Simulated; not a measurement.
# F14Mg2, PBE: a self-consistent calculation at fixed positions

Program: an electronic-structure code (development build), plane waves with its own PAW datasets. The cell is disordered. It was generated, and needn't be a real material.

## Input

Lengths are in Å, energies in eV and positions fractional. Keys for the starting density, mixing and convergence are left out.

```yaml
crystal:
  lattice:
    - [4.763403, 0.250075, 0.337966]
    - [1.250722, 6.08654, 0.076926]
    - [-1.223622, -1.191713, 6.787127]
  atoms:
    - { symbol: F, position: [0.828996, 0.234479, 0.595389] }
    - { symbol: F, position: [0.816436, 0.652769, 0.943626] }
    - { symbol: F, position: [0.536695, 0.929363, 0.089233] }
    - { symbol: F, position: [0.404767, 0.32882, 0.092339] }
    - { symbol: Mg, position: [0.28343, 0.440514, 0.722702] }
    - { symbol: Mg, position: [0.169384, 0.764149, 0.269536] }
    - { symbol: F, position: [0.589776, 0.054912, 0.382419] }
    - { symbol: F, position: [0.815242, 0.317263, 0.92494] }
    - { symbol: F, position: [0.423965, 0.972557, 0.611449] }
    - { symbol: F, position: [0.972381, 0.871733, 0.638012] }
    - { symbol: F, position: [0.823006, 0.155012, 0.158173] }
    - { symbol: F, position: [0.723896, 0.687299, 0.446897] }
    - { symbol: F, position: [0.162231, 0.230271, 0.348211] }
    - { symbol: F, position: [0.698586, 0.012031, 0.859286] }
    - { symbol: F, position: [0.558945, 0.39317, 0.385316] }
    - { symbol: F, position: [0.163147, 0.90185, 0.917071] }
kpoints:
  mp_grid: { grid: [4, 3, 3], shift: [0.0, 0.5, 0.0] }
magnetization:
  spin_polarized: false
scf:
  occupations: { method: fermi_dirac }
  lower_state_search: "off"
hamiltonian:
  pseudopotentials: { kind: paw }
  xc: pbe
basis:
  ecutwfc: 420
```

## Result

- Free energy: -15129.4240 eV per cell, -945.5890 eV per atom (its zero depends on the PAW datasets)
- Energy extrapolated to zero smearing: -15129.0860 eV per cell
- Valence electrons: 118
- k-points at the start of the run: 19
- Spin: not polarised

Electrons near each atom are the smooth valence density's integral over a sphere (radii in Å: F 0.96, Mg 1.40). The spheres may overlap, only waves up to 11 Å⁻¹ are summed, and the values aren't ionic charges.

| Atom | Electrons |
|---|---|
| F 1 | 6.44 |
| F 2 | 6.47 |
| F 3 | 6.40 |
| F 4 | 6.46 |
| Mg 5 | 8.20 |
| Mg 6 | 8.22 |
| F 7 | 6.39 |
| F 8 | 6.39 |
| F 9 | 6.44 |
| F 10 | 6.43 |
| F 11 | 6.37 |
| F 12 | 6.46 |
| F 13 | 6.44 |
| F 14 | 6.35 |
| F 15 | 6.42 |
| F 16 | 6.43 |

Long-wave Fourier components of the smooth valence density, as its integral over the cell times exp(-iG·r), in electrons:

| h k l | d, Å | Re | Im |
|---|---|---|---|
| 0 0 1 | 6.854 | -0.52 | -2.39 |
| 0 1 0 | 5.928 | 15.7 | -7.79 |
| 0 1 -1 | 4.909 | 4.87 | 1.21 |
| 1 0 0 | 4.615 | -5.17 | 10.9 |
| 0 1 1 | 4.153 | -2.52 | 0.81 |
| 1 1 0 | 4.149 | 3.58 | 12.4 |
| 1 0 -1 | 3.959 | 5.84 | -5.09 |
| 1 1 -1 | 3.872 | 3.65 | 2.59 |
| 1 0 1 | 3.710 | 0.18 | 10.6 |
| 0 0 2 | 3.427 | 4.18 | 6.13 |
| 1 1 1 | 3.296 | 0.06 | -0.19 |
| 1 -1 0 | 3.284 | -6.66 | -2.27 |
| 0 1 -2 | 3.209 | 4.79 | 8.13 |
| 1 -1 1 | 3.013 | -9.50 | 1.39 |

This state isn't known to be the ground state.
